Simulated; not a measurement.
# O6K4C2, a composed functional: a self-consistent calculation at fixed positions

Program: an electronic-structure code (development build), plane waves with its own PAW datasets. The cell is disordered. It was generated, and needn't be a real material.

## Input

Lengths are in Å, energies in eV and positions fractional. Keys for the starting density, mixing and convergence are left out.

```yaml
crystal:
  lattice:
    - [7.279372, 0.1369, -0.541214]
    - [-0.097059, 5.564891, -0.189985]
    - [0.129868, -1.620938, 5.206833]
  atoms:
    - { symbol: O, position: [0.041727, 0.056825, 0.161485] }
    - { symbol: O, position: [0.22744, 0.188363, 0.399406] }
    - { symbol: K, position: [0.988471, 0.199753, 0.747674] }
    - { symbol: K, position: [0.531792, 0.411535, 0.652084] }
    - { symbol: O, position: [0.568115, 0.061248, 0.193925] }
    - { symbol: O, position: [0.578176, 0.926997, 0.600644] }
    - { symbol: O, position: [0.854013, 0.25768, 0.286762] }
    - { symbol: O, position: [0.20488, 0.751005, 0.702172] }
    - { symbol: K, position: [0.319114, 0.704878, 0.237068] }
    - { symbol: K, position: [0.797506, 0.703536, 0.224939] }
    - { symbol: C, position: [0.416836, 0.913178, 0.878258] }
    - { symbol: C, position: [0.277334, 0.19383, 0.074604] }
kpoints:
  mp_grid: { grid: [3, 4, 4], shift: [0.0, 0.0, 0.5] }
magnetization:
  spin_polarized: false
scf:
  occupations: { method: fermi_dirac, width: 0.0214 }
  lower_state_search: "off"
hamiltonian:
  pseudopotentials: { kind: paw }
  xc: { exchange: rpbe, correlation: lda }
basis:
  ecutwfc: 420
```

## Result

- Free energy: -10210.3581 eV per cell, -850.8632 eV per atom (its zero depends on the PAW datasets)
- Energy extrapolated to zero smearing: -10210.3563 eV per cell
- Valence electrons: 80
- k-points at the start of the run: 24
- Spin: not polarised

Electrons near each atom are the smooth valence density's integral over a sphere (radii in Å: O 0.95, K 1.40, C 1.06). The spheres may overlap, only waves up to 11 Å⁻¹ are summed, and the values aren't ionic charges.

| Atom | Electrons |
|---|---|
| O 1 | 5.34 |
| O 2 | 5.42 |
| K 3 | 7.87 |
| K 4 | 7.88 |
| O 5 | 5.39 |
| O 6 | 5.42 |
| O 7 | 5.37 |
| O 8 | 5.43 |
| K 9 | 7.94 |
| K 10 | 7.87 |
| C 11 | 3.21 |
| C 12 | 3.24 |

Long-wave Fourier components of the smooth valence density, as its integral over the cell times exp(-iG·r), in electrons:

| h k l | d, Å | Re | Im |
|---|---|---|---|
| 1 0 0 | 7.290 | -3.60 | -5.94 |
| 0 1 0 | 5.257 | 13.2 | -4.77 |
| 0 0 1 | 5.142 | -4.48 | -10.1 |
| 0 1 -1 | 4.491 | 2.99 | 6.37 |
| 1 0 -1 | 4.314 | 0.63 | 2.80 |
| 1 -1 0 | 4.293 | -1.41 | 6.68 |
| 1 1 0 | 4.235 | 3.94 | -11.0 |
| 1 0 1 | 4.098 | 8.11 | -4.96 |
| 1 1 -1 | 3.885 | -0.32 | -8.91 |
| 1 -1 1 | 3.765 | -1.05 | -4.06 |
| 2 0 0 | 3.645 | 1.20 | -0.16 |
| 0 1 1 | 3.187 | 3.59 | -2.07 |
| 2 0 -1 | 3.053 | -9.06 | -8.37 |
| 2 -1 0 | 3.016 | 8.67 | 4.50 |

This state isn't known to be the ground state.
